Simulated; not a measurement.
# F6K2Ir, r2SCAN: a self-consistent calculation at fixed positions

Program: an electronic-structure code (development build), plane waves with its own PAW datasets. The cell matches entry 1531415 of the Crystallography Open Database, at 1.026 times its volume per atom.

## Input

Lengths are in Å, energies in eV and positions fractional. Keys for the starting density, mixing and convergence are left out.

```yaml
crystal:
  lattice:
    - [5.837846, 0.0, 0.0]
    - [-2.918923, 5.055725, 0.0]
    - [0.0, 0.0, 4.690003]
  atoms:
    - { symbol: F, position: [0.1626, 0.8374, 0.226] }
    - { symbol: F, position: [0.1626, 0.3252, 0.226] }
    - { symbol: F, position: [0.6748, 0.8374, 0.226] }
    - { symbol: F, position: [0.8374, 0.1626, 0.774] }
    - { symbol: F, position: [0.3252, 0.1626, 0.774] }
    - { symbol: F, position: [0.8374, 0.6748, 0.774] }
    - { symbol: K, position: [0.3333, 0.6667, 0.7088] }
    - { symbol: K, position: [0.6667, 0.3333, 0.2912] }
    - { symbol: Ir, position: [0.0, 0.0, 0.0] }
kpoints:
  mp_grid: { grid: [4, 4, 4], shift: [0.0, 0.0, 0.0] }
magnetization:
  spin_polarized: false
scf:
  occupations: { method: fermi_dirac, width: 0.0603 }
  lower_state_search: "off"
hamiltonian:
  pseudopotentials: { kind: paw }
  xc: r2scan
basis:
  ecutwfc: 500
```

## Result

- Free energy: -19896.4094 eV per cell, -2210.7122 eV per atom (its zero depends on the PAW datasets)
- Energy extrapolated to zero smearing: -19896.3401 eV per cell
- Valence electrons: 77
- k-points at the start of the run: 24
- Spin: not polarised

Electrons near each atom are the smooth valence density's integral over a sphere (radii in Å: F 0.96, K 1.40, Ir 1.40). The spheres may overlap, only waves up to 11 Å⁻¹ are summed, and the values aren't ionic charges.

| Atom | Electrons |
|---|---|
| F 1 | 6.73 |
| F 2 | 6.73 |
| F 3 | 6.73 |
| F 4 | 6.73 |
| F 5 | 6.73 |
| F 6 | 6.73 |
| K 7 | 7.80 |
| K 8 | 7.80 |
| Ir 9 | 16.40 |

Long-wave Fourier components of the smooth valence density, as its integral over the cell times exp(-iG·r), in electrons:

| h k l | d, Å | Re | Im |
|---|---|---|---|
| 1 0 0 | 5.056 | 14.2 | 0.00 |
| 0 1 0 | 5.056 | 14.2 | 0.00 |
| 1 -1 0 | 5.056 | 14.2 | 0.00 |
| 0 0 1 | 4.690 | 15.4 | 0.00 |
| 1 0 1 | 3.438 | 13.3 | 0.00 |
| 1 0 -1 | 3.438 | 13.3 | 0.00 |
| 0 1 1 | 3.438 | 13.3 | 0.00 |
| 0 1 -1 | 3.438 | 13.3 | 0.00 |
| 1 -1 1 | 3.438 | 13.3 | 0.00 |
| 1 -1 -1 | 3.438 | 13.3 | 0.00 |
| 1 1 0 | 2.919 | 8.53 | 0.00 |
| 2 -1 0 | 2.919 | 8.53 | 0.00 |
| 1 -2 0 | 2.919 | 8.53 | 0.00 |
| 2 0 0 | 2.528 | -10.8 | 0.00 |

This state isn't known to be the ground state.
